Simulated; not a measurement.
# Os2Be2Br2, a composed functional +U: a self-consistent calculation at fixed positions

Program: an electronic-structure code (development build), plane waves with its own PAW datasets. The cell is a known structure type with other elements put in, then strained and with its atoms displaced. It was generated, and needn't be a real material.

## Input

Lengths are in Å, energies in eV and positions fractional. Keys for the starting density, mixing and convergence are left out.

```yaml
crystal:
  lattice:
    - [3.675667, 0.026457, 0.145428]
    - [0.026457, 3.711263, 0.007539]
    - [0.298206, 0.015458, 7.564521]
  atoms:
    - { symbol: Os, position: [0.97608, 0.493045, 0.140765] }
    - { symbol: Os, position: [0.496753, 0.993812, 0.873762] }
    - { symbol: Be, position: [0.969132, 0.993868, 0.995212] }
    - { symbol: Be, position: [0.506948, 0.516228, 0.008194] }
    - { symbol: Br, position: [0.006437, 0.509548, 0.650948] }
    - { symbol: Br, position: [0.517651, 0.999269, 0.341654] }
kpoints:
  mp_grid: { grid: [5, 5, 3], shift: [0.0, 0.0, 0.5] }
magnetization:
  spin_polarized: false
scf:
  occupations: { method: fermi_dirac, width: 0.0174 }
  lower_state_search: "off"
hamiltonian:
  pseudopotentials: { kind: paw }
  xc: { exchange: slater, correlation: pbe }
  hubbard:
    projectors: all-electron-ortho-atomic
    sites: [{ species: Os, l: d, u_eff: 3.29 }]
basis:
  ecutwfc: 420
```

## Result

- Free energy: -27526.4831 eV per cell, -4587.7472 eV per atom (its zero depends on the PAW datasets)
- Energy extrapolated to zero smearing: -27526.4797 eV per cell
- Valence electrons: 50
- k-points at the start of the run: 38
- Spin: not polarised

Electrons near each atom are the smooth valence density's integral over a sphere (radii in Å: Os 1.40, Be 1.31, Br 1.40). The spheres may overlap, only waves up to 11 Å⁻¹ are summed, and the values aren't ionic charges.

| Atom | Electrons |
|---|---|
| Os 1 | 14.90 |
| Os 2 | 14.97 |
| Be 3 | 3.41 |
| Be 4 | 3.42 |
| Br 5 | 5.84 |
| Br 6 | 5.88 |

Eigenvalues of the Hubbard occupation matrices (for one spin):

- Os 1 5d: 0.51 0.64 0.81 0.93 0.95
- Os 2 5d: 0.58 0.66 0.77 0.93 0.94

Long-wave Fourier components of the smooth valence density, as its integral over the cell times exp(-iG·r), in electrons:

| h k l | d, Å | Re | Im |
|---|---|---|---|
| 0 0 1 | 7.547 | 15.9 | -1.06 |
| 0 0 2 | 3.773 | -2.89 | 0.00 |
| 0 1 0 | 3.711 | 0.02 | 0.34 |
| 1 0 0 | 3.667 | -0.10 | 1.87 |
| 1 0 1 | 3.405 | 0.82 | -8.44 |
| 0 1 1 | 3.334 | 0.05 | 9.35 |
| 0 1 -1 | 3.326 | 1.58 | -9.36 |
| 1 0 -1 | 3.200 | -2.54 | 9.84 |
| 1 0 2 | 2.740 | -0.26 | -20.4 |
| 0 1 2 | 2.650 | 0.73 | 19.7 |
| 0 1 -2 | 2.642 | 1.81 | -19.5 |
| 1 1 0 | 2.627 | -18.8 | -1.55 |
| 1 -1 0 | 2.590 | -18.6 | -0.41 |
| 1 0 -2 | 2.532 | -2.21 | 18.0 |

This state isn't known to be the ground state.
